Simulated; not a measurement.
# Ag4Se6Ge2, r2SCAN: a self-consistent calculation at fixed positions

Program: an electronic-structure code (development build), plane waves with its own PAW datasets. The cell is a known structure type with other elements put in, at an estimated volume. It was generated, and needn't be a real material.

## Input

Lengths are in Å, energies in eV and positions fractional. Keys for the starting density, mixing and convergence are left out.

```yaml
crystal:
  lattice:
    - [6.13927, 3.685853, 0.0]
    - [6.13927, -3.685853, 0.0]
    - [0.0, 0.0, -6.606315]
  atoms:
    - { symbol: Ag, position: [0.998, 0.306, 0.027] }
    - { symbol: Ag, position: [0.002, 0.694, 0.527] }
    - { symbol: Ag, position: [0.694, 0.002, 0.027] }
    - { symbol: Ag, position: [0.306, 0.998, 0.527] }
    - { symbol: Se, position: [0.319, 0.681, 0.689] }
    - { symbol: Se, position: [0.681, 0.319, 0.189] }
    - { symbol: Se, position: [0.948, 0.336, 0.596] }
    - { symbol: Se, position: [0.052, 0.664, 0.096] }
    - { symbol: Se, position: [0.664, 0.052, 0.596] }
    - { symbol: Se, position: [0.336, 0.948, 0.096] }
    - { symbol: Ge, position: [0.405, 0.595, 0.048] }
    - { symbol: Ge, position: [0.595, 0.405, 0.548] }
kpoints:
  mp_grid: { grid: [3, 3, 3], shift: [0.5, 0.5, 0.0] }
magnetization:
  spin_polarized: false
scf:
  occupations: { method: methfessel_paxton, width: 0.1527 }
  lower_state_search: "off"
hamiltonian:
  pseudopotentials: { kind: paw }
  xc: r2scan
basis:
  ecutwfc: 500
```

## Result

- Free energy: -71890.6466 eV per cell, -5990.8872 eV per atom (its zero depends on the PAW datasets)
- Energy extrapolated to zero smearing: -71890.6466 eV per cell
- Valence electrons: 200
- k-points at the start of the run: 8
- Spin: not polarised

Electrons near each atom are the smooth valence density's integral over a sphere (radii in Å: Ag 1.40, Se 1.40, Ge 1.40). The spheres may overlap, only waves up to 11 Å⁻¹ are summed, and the values aren't ionic charges.

| Atom | Electrons |
|---|---|
| Ag 1 | 18.03 |
| Ag 2 | 18.03 |
| Ag 3 | 18.03 |
| Ag 4 | 18.03 |
| Se 5 | 15.31 |
| Se 6 | 15.31 |
| Se 7 | 15.07 |
| Se 8 | 15.07 |
| Se 9 | 15.07 |
| Se 10 | 15.07 |
| Ge 11 | 13.19 |
| Ge 12 | 13.19 |

Long-wave Fourier components of the smooth valence density, as its integral over the cell times exp(-iG·r), in electrons:

| h k l | d, Å | Re | Im |
|---|---|---|---|
| 0 1 0 | 6.320 | 2.27 | 0.00 |
| 1 0 0 | 6.320 | 2.27 | 0.00 |
| 1 1 0 | 6.139 | 18.6 | 0.00 |
| 0 1 1 | 4.567 | -5.63 | -0.15 |
| 0 1 -1 | 4.567 | 5.63 | -0.15 |
| 1 0 1 | 4.567 | 5.63 | 0.15 |
| 1 0 -1 | 4.567 | -5.63 | 0.15 |
| 1 -1 0 | 3.686 | -66.0 | 0.00 |
| 1 2 0 | 3.578 | -72.9 | 0.00 |
| 2 1 0 | 3.578 | -72.9 | 0.00 |
| 0 0 2 | 3.303 | 67.2 | -88.5 |
| 1 -1 1 | 3.219 | -19.0 | 35.9 |
| 1 -1 -1 | 3.219 | 19.0 | 35.9 |
| 0 2 0 | 3.160 | 6.48 | 0.00 |

This state isn't known to be the ground state.
